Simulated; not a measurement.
# Al15N16, PBE: a self-consistent calculation at fixed positions

Program: an electronic-structure code (development build), plane waves with its own PAW datasets. The cell is a crystal's, with a point defect. It was generated, and needn't be a real material.

## Input

Lengths are in Å, energies in eV and positions fractional. Keys for the starting density, mixing and convergence are left out.

```yaml
crystal:
  lattice:
    - [-4.39979918, 4.39979918, 4.39979918]
    - [4.39979918, -4.39979918, 4.39979918]
    - [4.39979918, 4.39979918, -4.39979918]
  atoms:
    - { symbol: Al, position: [0.0, 0.25, 0.75] }
    - { symbol: Al, position: [0.0, 0.5, 0.5] }
    - { symbol: Al, position: [0.0, 0.75, 0.25] }
    - { symbol: Al, position: [0.25, 0.0, 0.75] }
    - { symbol: Al, position: [0.25, 0.25, 0.5] }
    - { symbol: Al, position: [0.25, 0.5, 0.25] }
    - { symbol: Al, position: [0.25, 0.75, 0.0] }
    - { symbol: Al, position: [0.5, 0.0, 0.5] }
    - { symbol: Al, position: [0.5, 0.25, 0.25] }
    - { symbol: Al, position: [0.5, 0.5, 0.0] }
    - { symbol: Al, position: [0.5, 0.75, 0.75] }
    - { symbol: Al, position: [0.75, 0.0, 0.25] }
    - { symbol: Al, position: [0.75, 0.25, 0.0] }
    - { symbol: Al, position: [0.75, 0.5, 0.75] }
    - { symbol: Al, position: [0.75, 0.75, 0.5] }
    - { symbol: "N", position: [0.25, 0.25, 0.25], spin: 0.5 }
    - { symbol: "N", position: [0.25, 0.5, 0.0] }
    - { symbol: "N", position: [0.25, 0.75, 0.75] }
    - { symbol: "N", position: [0.25, 0.0, 0.5] }
    - { symbol: "N", position: [0.5, 0.25, 0.0] }
    - { symbol: "N", position: [0.5, 0.5, 0.75] }
    - { symbol: "N", position: [0.5, 0.75, 0.5] }
    - { symbol: "N", position: [0.5, 0.0, 0.25] }
    - { symbol: "N", position: [0.75, 0.25, 0.75] }
    - { symbol: "N", position: [0.75, 0.5, 0.5] }
    - { symbol: "N", position: [0.75, 0.75, 0.25] }
    - { symbol: "N", position: [0.75, 0.0, 0.0], spin: 0.5 }
    - { symbol: "N", position: [0.0, 0.25, 0.5] }
    - { symbol: "N", position: [0.0, 0.5, 0.25] }
    - { symbol: "N", position: [0.0, 0.75, 0.0], spin: 0.5 }
    - { symbol: "N", position: [0.0, 0.0, 0.75], spin: 0.5 }
kpoints:
  mp_grid: { grid: [3, 3, 3], shift: [0.5, 0.5, 0.5] }
magnetization:
  spin_polarized: true
scf:
  occupations: { method: fermi_dirac }
hamiltonian:
  pseudopotentials: { kind: paw }
  xc: pbe
basis:
  ecutwfc: 420
total_charge: -1
```

## Result

- Free energy: -14233.0999 eV per cell, -459.1323 eV per atom (its zero depends on the PAW datasets)
- Energy extrapolated to zero smearing: -14233.0159 eV per cell
- Valence electrons: 126
- k-points at the start of the run: 4
- Spin: collinear
- Total spin moment of the cell: about 2.0 μB

Electrons near each atom are the smooth valence density's integral over a sphere (radii in Å: Al 1.40, N 1.02). The spheres may overlap, only waves up to 11 Å⁻¹ are summed, and the values aren't ionic charges. The spin moments are the program's own, from other spheres that don't overlap.

| Atom | Electrons | Spin moment, μB |
|---|---|---|
| Al 1 | 3.37 | 0.00 |
| Al 2 | 3.37 | 0.00 |
| Al 3 | 3.37 | 0.00 |
| Al 4 | 3.37 | 0.00 |
| Al 5 | 3.37 | 0.00 |
| Al 6 | 3.37 | 0.00 |
| Al 7 | 3.37 | 0.00 |
| Al 8 | 3.37 | 0.00 |
| Al 9 | 3.37 | 0.00 |
| Al 10 | 3.37 | 0.00 |
| Al 11 | 3.37 | 0.00 |
| Al 12 | 3.37 | 0.00 |
| Al 13 | 3.37 | 0.00 |
| Al 14 | 3.37 | 0.00 |
| Al 15 | 3.37 | 0.00 |
| N 16 | 4.92 | 0.31 |
| N 17 | 5.16 | 0.02 |
| N 18 | 5.16 | 0.02 |
| N 19 | 5.16 | 0.02 |
| N 20 | 5.16 | 0.02 |
| N 21 | 5.16 | 0.02 |
| N 22 | 5.16 | 0.02 |
| N 23 | 5.16 | 0.02 |
| N 24 | 5.16 | 0.02 |
| N 25 | 5.16 | 0.02 |
| N 26 | 5.16 | 0.02 |
| N 27 | 4.92 | 0.31 |
| N 28 | 5.16 | 0.02 |
| N 29 | 5.16 | 0.02 |
| N 30 | 4.92 | 0.31 |
| N 31 | 4.92 | 0.31 |

Long-wave Fourier components of the smooth valence density, as its integral over the cell times exp(-iG·r), in electrons:

| h k l | d, Å | Re | Im |
|---|---|---|---|
| 0 0 1 | 6.222 | -1.88 | 0.00 |
| 0 1 0 | 6.222 | -1.88 | 0.00 |
| 0 1 -1 | 6.222 | -1.88 | 0.00 |
| 1 0 0 | 6.222 | -1.88 | 0.00 |
| 1 0 -1 | 6.222 | -1.88 | 0.00 |
| 1 -1 0 | 6.222 | -1.88 | 0.00 |
| 1 1 -1 | 4.400 | -1.27 | 0.00 |
| 1 -1 1 | 4.400 | -1.27 | 0.00 |
| 1 -1 -1 | 4.400 | -1.27 | 0.00 |
| 0 1 1 | 3.592 | -0.84 | -0.01 |
| 0 1 -2 | 3.592 | -0.84 | -0.01 |
| 0 2 -1 | 3.592 | -0.84 | 0.01 |
| 1 0 1 | 3.592 | -0.84 | -0.01 |
| 1 0 -2 | 3.592 | -0.84 | -0.01 |

This state isn't known to be the ground state.
